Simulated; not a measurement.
# Cd4P6Br2, RPBE with spin-orbit coupling: a self-consistent calculation at fixed positions

Program: an electronic-structure code (development build), plane waves with its own PAW datasets. The cell matches entry 1001296 of the Crystallography Open Database, at 1.044 times its volume per atom.

## Input

Lengths are in Å, energies in eV and positions fractional. Keys for the starting density, mixing and convergence are left out.

```yaml
crystal:
  lattice:
    - [4.097243, 4.610096, 0.0]
    - [4.097243, -4.610096, 0.0]
    - [1.366695, 0.0, -7.520411]
  atoms:
    - { symbol: Cd, position: [0.147, 0.853, 0.0] }
    - { symbol: Cd, position: [0.853, 0.147, 0.5] }
    - { symbol: Cd, position: [0.651, 0.357, 0.92] }
    - { symbol: Cd, position: [0.357, 0.651, 0.42] }
    - { symbol: P, position: [0.168, 0.092, 0.685] }
    - { symbol: P, position: [0.092, 0.168, 0.185] }
    - { symbol: P, position: [0.042, 0.458, 0.995] }
    - { symbol: P, position: [0.458, 0.042, 0.495] }
    - { symbol: P, position: [0.418, 0.338, 0.21] }
    - { symbol: P, position: [0.338, 0.418, 0.71] }
    - { symbol: Br, position: [0.623, 0.875, 0.93] }
    - { symbol: Br, position: [0.875, 0.623, 0.43] }
kpoints:
  mp_grid: { grid: [3, 3, 3], shift: [0.0, 0.0, 0.5] }
magnetization:
  noncollinear: true
  spin_orbit: true
scf:
  occupations: { method: fermi_dirac, width: 0.0485 }
hamiltonian:
  pseudopotentials: { kind: paw_fr }
  xc: rpbe
basis:
  ecutwfc: 420
```

## Result

- Free energy: -43196.8529 eV per cell, -3599.7377 eV per atom (its zero depends on the PAW datasets)
- Energy extrapolated to zero smearing: -43196.8529 eV per cell
- Valence electrons: 124
- k-points at the start of the run: 10
- Spin: spinor wavefunctions, with every site's spin moment under 0.01 μB

Electrons near each atom are the smooth valence density's integral over a sphere (radii in Å: Cd 1.40, P 1.39, Br 1.40). The spheres may overlap, only waves up to 11 Å⁻¹ are summed, and the values aren't ionic charges.

| Atom | Electrons |
|---|---|
| Cd 1 | 18.75 |
| Cd 2 | 18.75 |
| Cd 3 | 18.74 |
| Cd 4 | 18.74 |
| P 5 | 4.69 |
| P 6 | 4.69 |
| P 7 | 4.50 |
| P 8 | 4.50 |
| P 9 | 4.50 |
| P 10 | 4.50 |
| Br 11 | 6.07 |
| Br 12 | 6.07 |

Long-wave Fourier components of the smooth valence density, as the integral over the cell of the density times exp(-iG·r), in electrons:

| h k l | d, Å | Re | Im |
|---|---|---|---|
| 0 1 0 | 6.069 | -0.34 | -4.18 |
| 1 0 0 | 6.069 | -0.34 | -4.18 |
| 0 1 1 | 5.068 | 10.0 | 5.18 |
| 1 0 1 | 5.068 | -10.0 | -5.18 |
| 1 -1 0 | 4.610 | -12.4 | 0.00 |
| 0 1 -1 | 4.440 | -11.2 | 0.27 |
| 1 0 -1 | 4.440 | 11.2 | -0.27 |
| 1 1 0 | 4.031 | 48.4 | -1.65 |
| 1 -1 1 | 3.930 | 10.5 | -45.5 |
| 1 -1 -1 | 3.930 | -10.5 | -45.5 |
| 0 0 2 | 3.760 | 49.1 | 26.0 |
| 0 1 2 | 3.408 | 1.00 | -8.43 |
| 1 0 2 | 3.408 | 1.00 | -8.43 |
| 0 2 0 | 3.035 | -11.6 | 0.29 |

This state isn't known to be the ground state.
